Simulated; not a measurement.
# N2H2F4, a composed functional: a self-consistent calculation at fixed positions

Program: an electronic-structure code (development build), plane waves with its own PAW datasets. The cell is a known structure type with other elements put in, then strained and with its atoms displaced. It was generated, and needn't be a real material.

## Input

Lengths are in Å, energies in eV and positions fractional. Keys for the starting density, mixing and convergence are left out.

```yaml
crystal:
  lattice:
    - [-2.315803, 2.360092, 2.78472]
    - [2.376417, -2.324015, 2.805149]
    - [2.323681, 2.331893, -2.754682]
  atoms:
    - { symbol: "N", position: [0.245196, 0.249605, 0.989956] }
    - { symbol: "N", position: [0.748815, 0.747521, 0.995784] }
    - { symbol: H, position: [0.498164, 0.001165, 0.502751] }
    - { symbol: H, position: [0.999617, 0.505208, 0.506046] }
    - { symbol: F, position: [0.647405, 0.14967, 0.792662] }
    - { symbol: F, position: [0.146878, 0.35456, 0.502933] }
    - { symbol: F, position: [0.366561, 0.856988, 0.224773] }
    - { symbol: F, position: [0.861063, 0.644831, 0.499937] }
kpoints:
  mp_grid: { grid: [5, 5, 5], shift: [0.0, 0.5, 0.0] }
magnetization:
  spin_polarized: false
scf:
  occupations: { method: cold, width: 0.0397 }
  lower_state_search: "off"
hamiltonian:
  pseudopotentials: { kind: paw }
  xc:
    exchange: { pbe: { weight: 1.0, kappa: 0.609, mu: 0.1898 } }
    correlation: lyp
basis:
  ecutwfc: 420
```

## Result

- Free energy: -3997.1681 eV per cell, -499.6460 eV per atom (its zero depends on the PAW datasets)
- Energy extrapolated to zero smearing: -3997.1684 eV per cell
- Valence electrons: 40
- k-points at the start of the run: 63
- Spin: not polarised

Electrons near each atom are the smooth valence density's integral over a sphere (radii in Å: N 1.02, H 0.66, F 0.96). The spheres may overlap, only waves up to 11 Å⁻¹ are summed, and the values aren't ionic charges.

| Atom | Electrons |
|---|---|
| N 1 | 3.95 |
| N 2 | 3.95 |
| H 3 | 1.81 |
| H 4 | 1.76 |
| F 5 | 6.78 |
| F 6 | 6.76 |
| F 7 | 6.82 |
| F 8 | 6.82 |

Long-wave Fourier components of the smooth valence density, as its integral over the cell times exp(-iG·r), in electrons:

| h k l | d, Å | Re | Im |
|---|---|---|---|
| 0 1 0 | 3.635 | -0.11 | -0.14 |
| 1 0 0 | 3.616 | -0.06 | 0.14 |
| 0 1 -1 | 3.571 | -0.68 | -0.17 |
| 1 0 -1 | 3.559 | -0.16 | 0.18 |
| 0 0 1 | 3.325 | -3.39 | 0.27 |
| 1 -1 0 | 3.315 | -3.10 | 0.21 |
| 1 1 -1 | 2.794 | 16.0 | -0.14 |
| 1 -1 -1 | 2.350 | 1.04 | -0.16 |
| 1 -1 1 | 2.346 | 1.52 | 0.47 |
| 1 1 0 | 2.165 | -11.5 | -0.04 |
| 0 2 -1 | 2.143 | -11.2 | 0.05 |
| 2 0 -1 | 2.130 | -11.5 | 0.19 |
| 1 1 -2 | 2.114 | -11.6 | 0.35 |
| 0 1 1 | 1.985 | 12.1 | -0.60 |

This state isn't known to be the ground state.
